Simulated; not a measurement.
# Cr3Ge2O9, r2SCAN: a self-consistent calculation at fixed positions

Program: an electronic-structure code (development build), plane waves with its own PAW datasets. The cell is a known structure type with other elements put in, at an estimated volume. It was generated, and needn't be a real material.

## Input

Lengths are in Å, energies in eV and positions fractional. Keys for the starting density, mixing and convergence are left out.

```yaml
crystal:
  lattice:
    - [2.62295092, 4.54308056, 0.0]
    - [-2.62295092, 4.54308056, 0.0]
    - [0.0, 0.0, 7.20438396]
  atoms:
    - { symbol: Cr, position: [0.3327, 0.6673, 0.456] }
    - { symbol: Cr, position: [0.0, 0.3327, 0.456] }
    - { symbol: Cr, position: [0.6673, 0.0, 0.456] }
    - { symbol: Ge, position: [0.33333, 0.33334, 0.077] }
    - { symbol: Ge, position: [0.66667, 0.66666, 0.077] }
    - { symbol: O, position: [0.33333, 0.33334, 0.2918] }
    - { symbol: O, position: [0.66667, 0.66666, 0.2918] }
    - { symbol: O, position: [0.501, 0.499, 0.993] }
    - { symbol: O, position: [0.0, 0.501, 0.993] }
    - { symbol: O, position: [0.499, 0.0, 0.993] }
    - { symbol: O, position: [0.662, 0.338, 0.592] }
    - { symbol: O, position: [0.0, 0.662, 0.592] }
    - { symbol: O, position: [0.338, 0.0, 0.592] }
    - { symbol: O, position: [0.0, 0.0, 0.303] }
kpoints:
  mp_grid: { grid: [4, 4, 3], shift: [0.0, 0.0, 0.5] }
magnetization:
  spin_polarized: false
scf:
  occupations: { method: gaussian, width: 0.0252 }
  lower_state_search: "off"
hamiltonian:
  pseudopotentials: { kind: paw }
  xc: r2scan
basis:
  ecutwfc: 500
```

## Result

- Free energy: -23865.3281 eV per cell, -1704.6663 eV per atom (its zero depends on the PAW datasets)
- Energy extrapolated to zero smearing: -23865.3262 eV per cell
- Valence electrons: 124
- k-points at the start of the run: 9
- Spin: not polarised

Electrons near each atom are the smooth valence density's integral over a sphere (radii in Å: Cr 1.40, Ge 1.40, O 0.95). The spheres may overlap, only waves up to 11 Å⁻¹ are summed, and the values aren't ionic charges.

| Atom | Electrons |
|---|---|
| Cr 1 | 13.71 |
| Cr 2 | 13.71 |
| Cr 3 | 13.71 |
| Ge 4 | 17.17 |
| Ge 5 | 17.17 |
| O 6 | 6.05 |
| O 7 | 6.05 |
| O 8 | 6.10 |
| O 9 | 6.10 |
| O 10 | 6.10 |
| O 11 | 5.62 |
| O 12 | 5.62 |
| O 13 | 5.62 |
| O 14 | 5.60 |

Long-wave Fourier components of the smooth valence density, as its integral over the cell times exp(-iG·r), in electrons:

| h k l | d, Å | Re | Im |
|---|---|---|---|
| 0 0 1 | 7.204 | -16.1 | -28.4 |
| 1 1 0 | 4.543 | -16.8 | 0.00 |
| 0 1 0 | 4.543 | -16.8 | 0.00 |
| 1 0 0 | 4.543 | -16.8 | 0.00 |
| 1 1 1 | 3.843 | -14.7 | 4.68 |
| 1 1 -1 | 3.843 | -14.7 | -4.68 |
| 0 1 1 | 3.843 | -14.7 | 4.68 |
| 0 1 -1 | 3.843 | -14.7 | -4.68 |
| 1 0 1 | 3.843 | -14.7 | 4.68 |
| 1 0 -1 | 3.843 | -14.7 | -4.68 |
| 0 0 2 | 3.602 | 46.2 | -5.05 |
| 1 1 2 | 2.823 | -9.17 | 7.95 |
| 1 1 -2 | 2.823 | -9.17 | -7.95 |
| 0 1 2 | 2.823 | -9.17 | 7.95 |

This state isn't known to be the ground state.
